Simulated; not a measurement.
# K2Cu2Zr2S6, PBE: a self-consistent calculation at fixed positions

Program: an electronic-structure code (development build), plane waves with its own PAW datasets. The cell is disordered. It was generated, and needn't be a real material.

## Input

Lengths are in Å, energies in eV and positions fractional. Keys for the starting density, mixing and convergence are left out.

```yaml
crystal:
  lattice:
    - [6.492764, 0.535175, -0.693183]
    - [-1.464621, 6.697508, 0.261547]
    - [1.08697, 1.051005, 5.572333]
  atoms:
    - { symbol: K, position: [0.019823, 0.918374, 0.565559] }
    - { symbol: K, position: [0.09155, 0.217367, 0.993899] }
    - { symbol: Cu, position: [0.803484, 0.531567, 0.899665] }
    - { symbol: Cu, position: [0.154179, 0.372908, 0.455591] }
    - { symbol: Zr, position: [0.719529, 0.274283, 0.405226] }
    - { symbol: Zr, position: [0.549733, 0.928482, 0.846969] }
    - { symbol: S, position: [0.40653, 0.055223, 0.248125] }
    - { symbol: S, position: [0.292142, 0.613816, 0.745361] }
    - { symbol: S, position: [0.145368, 0.774529, 0.025793] }
    - { symbol: S, position: [0.33749, 0.715086, 0.338024] }
    - { symbol: S, position: [0.448167, 0.480738, 0.113107] }
    - { symbol: S, position: [0.829041, 0.676926, 0.259959] }
kpoints:
  mp_grid: { grid: [3, 3, 3], shift: [0.0, 0.0, 0.0] }
magnetization:
  spin_polarized: false
scf:
  occupations: { method: fermi_dirac }
  lower_state_search: "off"
hamiltonian:
  pseudopotentials: { kind: paw }
  xc: pbe
basis:
  ecutwfc: 420
```

## Result

- Free energy: -30101.5440 eV per cell, -2508.4620 eV per atom (its zero depends on the PAW datasets)
- Energy extrapolated to zero smearing: -30101.3932 eV per cell
- Valence electrons: 116
- k-points at the start of the run: 14
- Spin: not polarised

Electrons near each atom are the smooth valence density's integral over a sphere (radii in Å: K 1.40, Cu 1.40, Zr 1.40, S 1.32). The spheres may overlap, only waves up to 11 Å⁻¹ are summed, and the values aren't ionic charges.

| Atom | Electrons |
|---|---|
| K 1 | 8.01 |
| K 2 | 7.99 |
| Cu 3 | 18.26 |
| Cu 4 | 18.38 |
| Zr 5 | 9.86 |
| Zr 6 | 9.86 |
| S 7 | 5.37 |
| S 8 | 5.39 |
| S 9 | 5.47 |
| S 10 | 5.49 |
| S 11 | 5.33 |
| S 12 | 5.29 |

Long-wave Fourier components of the smooth valence density, as its integral over the cell times exp(-iG·r), in electrons:

| h k l | d, Å | Re | Im |
|---|---|---|---|
| 0 1 0 | 6.673 | -20.9 | -3.27 |
| 1 0 0 | 6.439 | 11.2 | -3.13 |
| 0 0 1 | 5.640 | 0.81 | -1.46 |
| 1 -1 0 | 5.044 | -7.24 | 1.20 |
| 0 1 1 | 4.780 | -13.2 | 16.3 |
| 1 0 1 | 4.535 | -17.1 | 17.4 |
| 1 1 0 | 4.309 | -14.8 | -12.1 |
| 1 0 -1 | 4.000 | 1.48 | 13.0 |
| 0 1 -1 | 3.952 | 7.52 | 13.4 |
| 1 -1 -1 | 3.847 | -2.98 | -16.7 |
| 1 1 1 | 3.829 | 1.47 | -22.5 |
| 1 -1 1 | 3.678 | 1.73 | -20.3 |
| 0 2 0 | 3.336 | 7.36 | 11.9 |
| 2 0 0 | 3.220 | -13.0 | -9.07 |

This state isn't known to be the ground state.
